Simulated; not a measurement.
# NiBaTb2O5, PBE: a self-consistent calculation at fixed positions

Program: an electronic-structure code (development build), plane waves with its own PAW datasets. The cell is strained, with displaced atoms. It was generated, and needn't be a real material.

## Input

Lengths are in Å, energies in eV and positions fractional. Keys for the starting density, mixing and convergence are left out.

```yaml
crystal:
  lattice:
    - [-0.001766, 5.838751, 0.003917]
    - [3.803356, -0.001152, 0.004757]
    - [1.893623, 2.914948, -5.718608]
  atoms:
    - { symbol: Ni, position: [0.515129, 0.491647, 0.02493] }
    - { symbol: Ba, position: [0.983502, 0.998884, 0.006663] }
    - { symbol: Tb, position: [0.684551, 0.207933, 0.607986] }
    - { symbol: Tb, position: [0.271491, 0.805296, 0.423219] }
    - { symbol: O, position: [0.099254, 0.340189, 0.361191] }
    - { symbol: O, position: [0.563501, 0.342068, 0.354999] }
    - { symbol: O, position: [0.899471, 0.692381, 0.635074] }
    - { symbol: O, position: [0.422648, 0.665328, 0.656183] }
    - { symbol: O, position: [0.507987, 0.030704, 0.989862] }
kpoints:
  mp_grid: { grid: [4, 5, 3], shift: [0.0, 0.0, 0.5] }
magnetization:
  spin_polarized: false
scf:
  occupations: { method: fermi_dirac }
  lower_state_search: "off"
hamiltonian:
  pseudopotentials: { kind: paw }
  xc: pbe
basis:
  ecutwfc: 420
```

## Result

- Free energy: -34511.3993 eV per cell, -3834.5999 eV per atom (its zero depends on the PAW datasets)
- Energy extrapolated to zero smearing: -34510.7072 eV per cell
- Valence electrons: 96
- k-points at the start of the run: 31
- Spin: not polarised

Electrons near each atom are the smooth valence density's integral over a sphere (radii in Å: Ni 1.38, Ba 1.40, Tb 1.40, O 0.95). The spheres may overlap, only waves up to 11 Å⁻¹ are summed, and the values aren't ionic charges.

| Atom | Electrons |
|---|---|
| Ni 1 | 17.79 |
| Ba 2 | 7.34 |
| Tb 3 | 17.28 |
| Tb 4 | 17.41 |
| O 5 | 5.65 |
| O 6 | 5.65 |
| O 7 | 5.71 |
| O 8 | 5.66 |
| O 9 | 5.73 |

Long-wave Fourier components of the smooth valence density, as its integral over the cell times exp(-iG·r), in electrons:

| h k l | d, Å | Re | Im |
|---|---|---|---|
| 0 0 1 | 5.723 | -11.9 | 0.27 |
| 1 0 0 | 5.204 | -24.5 | 0.93 |
| 1 0 1 | 5.198 | -25.2 | 3.89 |
| 0 1 0 | 3.612 | -7.03 | -1.43 |
| 0 1 1 | 3.607 | -5.71 | 0.30 |
| 1 0 -1 | 3.196 | 3.99 | 4.72 |
| 1 0 2 | 3.192 | 8.43 | 4.34 |
| 1 -1 0 | 3.188 | -8.50 | -6.45 |
| 1 1 1 | 3.186 | -9.89 | -1.78 |
| 2 0 1 | 2.919 | 25.3 | -0.77 |
| 0 0 2 | 2.861 | 24.7 | -5.35 |
| 1 1 0 | 2.787 | 29.8 | 3.44 |
| 1 -1 1 | 2.787 | 27.2 | -2.78 |
| 1 -1 -1 | 2.783 | 28.8 | 5.23 |

This state isn't known to be the ground state.
